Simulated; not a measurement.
# SrSc, PBE: a self-consistent calculation at fixed positions

Program: an electronic-structure code (development build), plane waves with its own PAW datasets. The cell is a known structure type with other elements put in, at an estimated volume. It was generated, and needn't be a real material.

## Input

Lengths are in Å, energies in eV and positions fractional. Keys for the starting density, mixing and convergence are left out.

```yaml
crystal:
  lattice:
    - [0.0, 2.951953, 2.951953]
    - [2.951953, 0.0, 2.951953]
    - [2.951953, 2.951953, 0.0]
  atoms:
    - { symbol: Sr, position: [0.5, 0.5, 0.5] }
    - { symbol: Sc, position: [0.0, 0.0, 0.0] }
kpoints:
  mp_grid: { grid: [5, 5, 5], shift: [0.0, 0.0, 0.0] }
magnetization:
  spin_polarized: false
scf:
  occupations: { method: methfessel_paxton, width: 0.0103 }
  lower_state_search: "off"
hamiltonian:
  pseudopotentials: { kind: paw }
  xc: pbe
basis:
  ecutwfc: 420
```

## Result

- Free energy: -5677.3053 eV per cell, -2838.6526 eV per atom (its zero depends on the PAW datasets)
- Energy extrapolated to zero smearing: -5677.3052 eV per cell
- Valence electrons: 21
- k-points at the start of the run: 10
- Spin: not polarised

Electrons near each atom are the smooth valence density's integral over a sphere (radii in Å: Sr 1.40, Sc 1.40). The spheres may overlap, only waves up to 11 Å⁻¹ are summed, and the values aren't ionic charges.

| Atom | Electrons |
|---|---|
| Sr 1 | 8.33 |
| Sc 2 | 9.63 |

Long-wave Fourier components of the smooth valence density, as its integral over the cell times exp(-iG·r), in electrons:

| h k l | d, Å | Re | Im |
|---|---|---|---|
| 1 1 1 | 3.409 | 1.65 | 0.00 |
| 0 0 1 | 3.409 | 1.65 | 0.00 |
| 0 1 0 | 3.409 | 1.65 | 0.00 |
| 1 0 0 | 3.409 | 1.65 | 0.00 |
| 0 1 1 | 2.952 | 10.6 | 0.00 |
| 1 0 1 | 2.952 | 10.6 | 0.00 |
| 1 1 0 | 2.952 | 10.6 | 0.00 |
| 1 2 1 | 2.087 | 7.02 | 0.00 |
| 2 1 1 | 2.087 | 7.02 | 0.00 |
| 0 1 -1 | 2.087 | 7.02 | 0.00 |
| 1 0 -1 | 2.087 | 7.02 | 0.00 |
| 1 1 2 | 2.087 | 7.02 | 0.00 |
| 1 -1 0 | 2.087 | 7.02 | 0.00 |
| 0 1 2 | 1.780 | 1.82 | 0.00 |

This state isn't known to be the ground state.
